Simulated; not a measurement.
# LiIn3Mg, PBE: a self-consistent calculation at fixed positions

Program: an electronic-structure code (development build), plane waves with its own PAW datasets. The cell is a known structure type with other elements put in, then strained and with its atoms displaced. It was generated, and needn't be a real material.

## Input

Lengths are in Å, energies in eV and positions fractional. Keys for the starting density, mixing and convergence are left out.

```yaml
crystal:
  lattice:
    - [-0.00429, 4.452723, 0.001385]
    - [4.445699, -0.00429, -0.00688]
    - [2.229968, 2.222352, -6.000576]
  atoms:
    - { symbol: Li, position: [0.002968, 0.010926, 0.04449] }
    - { symbol: In, position: [0.576606, 0.533901, 0.802854] }
    - { symbol: In, position: [0.380674, 0.453037, 0.198589] }
    - { symbol: In, position: [0.708854, 0.307806, 0.487393] }
    - { symbol: Mg, position: [0.229279, 0.712886, 0.504782] }
kpoints:
  mp_grid: { grid: [4, 4, 3], shift: [0.0, 0.0, 0.0] }
magnetization:
  spin_polarized: false
scf:
  occupations: { method: fermi_dirac }
  lower_state_search: "off"
hamiltonian:
  pseudopotentials: { kind: paw }
  xc: pbe
basis:
  ecutwfc: 420
```

## Result

- Free energy: -18920.8024 eV per cell, -3784.1605 eV per atom (its zero depends on the PAW datasets)
- Energy extrapolated to zero smearing: -18920.7770 eV per cell
- Valence electrons: 52
- k-points at the start of the run: 26
- Spin: not polarised

Electrons near each atom are the smooth valence density's integral over a sphere (radii in Å: Li 1.40, In 1.40, Mg 1.40). The spheres may overlap, only waves up to 11 Å⁻¹ are summed, and the values aren't ionic charges.

| Atom | Electrons |
|---|---|
| Li 1 | 2.39 |
| In 2 | 11.73 |
| In 3 | 11.75 |
| In 4 | 11.64 |
| Mg 5 | 9.04 |

Long-wave Fourier components of the smooth valence density, as its integral over the cell times exp(-iG·r), in electrons:

| h k l | d, Å | Re | Im |
|---|---|---|---|
| 0 0 1 | 5.998 | -10.4 | -1.34 |
| 1 0 0 | 4.175 | -14.8 | -0.92 |
| 1 0 1 | 4.174 | -11.0 | -3.62 |
| 0 1 1 | 4.173 | -4.17 | 0.15 |
| 0 1 0 | 4.164 | -21.7 | -1.99 |
| 1 -1 0 | 3.149 | 2.89 | -2.35 |
| 1 1 1 | 3.143 | 1.41 | -0.40 |
| 0 0 2 | 2.999 | 4.07 | -0.10 |
| 0 1 2 | 2.978 | 7.85 | -1.20 |
| 1 0 -1 | 2.976 | 6.18 | 0.58 |
| 1 0 2 | 2.974 | 3.33 | -0.57 |
| 0 1 -1 | 2.968 | 5.69 | 0.31 |
| 1 -1 -1 | 2.791 | 14.0 | 3.62 |
| 1 1 2 | 2.786 | 14.2 | 1.25 |

This state isn't known to be the ground state.
